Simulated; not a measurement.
# Ta, HSE06: a self-consistent calculation at fixed positions

Program: an electronic-structure code (development build), plane waves with its own PAW datasets. The cell is a known structure type with other elements put in, at an estimated volume. It was generated, and needn't be a real material.

## Input

Lengths are in Å, energies in eV and positions fractional. Keys for the starting density, mixing and convergence are left out.

```yaml
crystal:
  lattice:
    - [0.0, 2.007391, 2.007391]
    - [2.007391, 0.0, 2.007391]
    - [2.007391, 2.007391, 0.0]
  atoms:
    - { symbol: Ta, position: [0.0, 0.0, 0.0] }
kpoints:
  mp_grid: { grid: [5, 5, 5], shift: [0, 0, 0] }
magnetization:
  spin_polarized: false
scf:
  occupations: { method: fermi_dirac }
hamiltonian:
  pseudopotentials: { kind: paw }
  xc: hse06
basis:
  ecutwfc: 420
```

## Result

The hybrid ran on the mesh above. Its free energy and density were then corrected to a 8×8×8 mesh, by adding the change that a PBE run showed between the two meshes.

- Free energy: -9932.1957 eV per cell, -9932.1957 eV per atom (its zero depends on the PAW datasets)
- Valence electrons: 13
- k-points at the start of the run: 10
- Spin: not polarised

Electrons near each atom are the smooth valence density's integral over a sphere (radii in Å: Ta 1.40). The spheres may overlap, only waves up to 11 Å⁻¹ are summed, and the values aren't ionic charges.

| Atom | Electrons |
|---|---|
| Ta 1 | 11.62 |

Long-wave Fourier components of the smooth valence density, as its integral over the cell times exp(-iG·r), in electrons:

| h k l | d, Å | Re | Im |
|---|---|---|---|
| 0 0 1 | 2.318 | 4.51 | 0.00 |
| 0 1 0 | 2.318 | 4.51 | 0.00 |
| 1 0 0 | 2.318 | 4.51 | 0.00 |
| 1 1 1 | 2.318 | 4.51 | 0.00 |
| 0 1 1 | 2.007 | 3.39 | 0.00 |
| 1 0 1 | 2.007 | 3.39 | 0.00 |
| 1 1 0 | 2.007 | 3.39 | 0.00 |
| 0 1 -1 | 1.419 | 1.32 | 0.00 |
| 1 0 -1 | 1.419 | 1.32 | 0.00 |
| 1 1 2 | 1.419 | 1.32 | 0.00 |
| 1 2 1 | 1.419 | 1.32 | 0.00 |
| 1 -1 0 | 1.419 | 1.32 | 0.00 |
| 2 1 1 | 1.419 | 1.32 | 0.00 |
| 1 1 -1 | 1.210 | 0.43 | 0.00 |

This state isn't known to be the ground state.
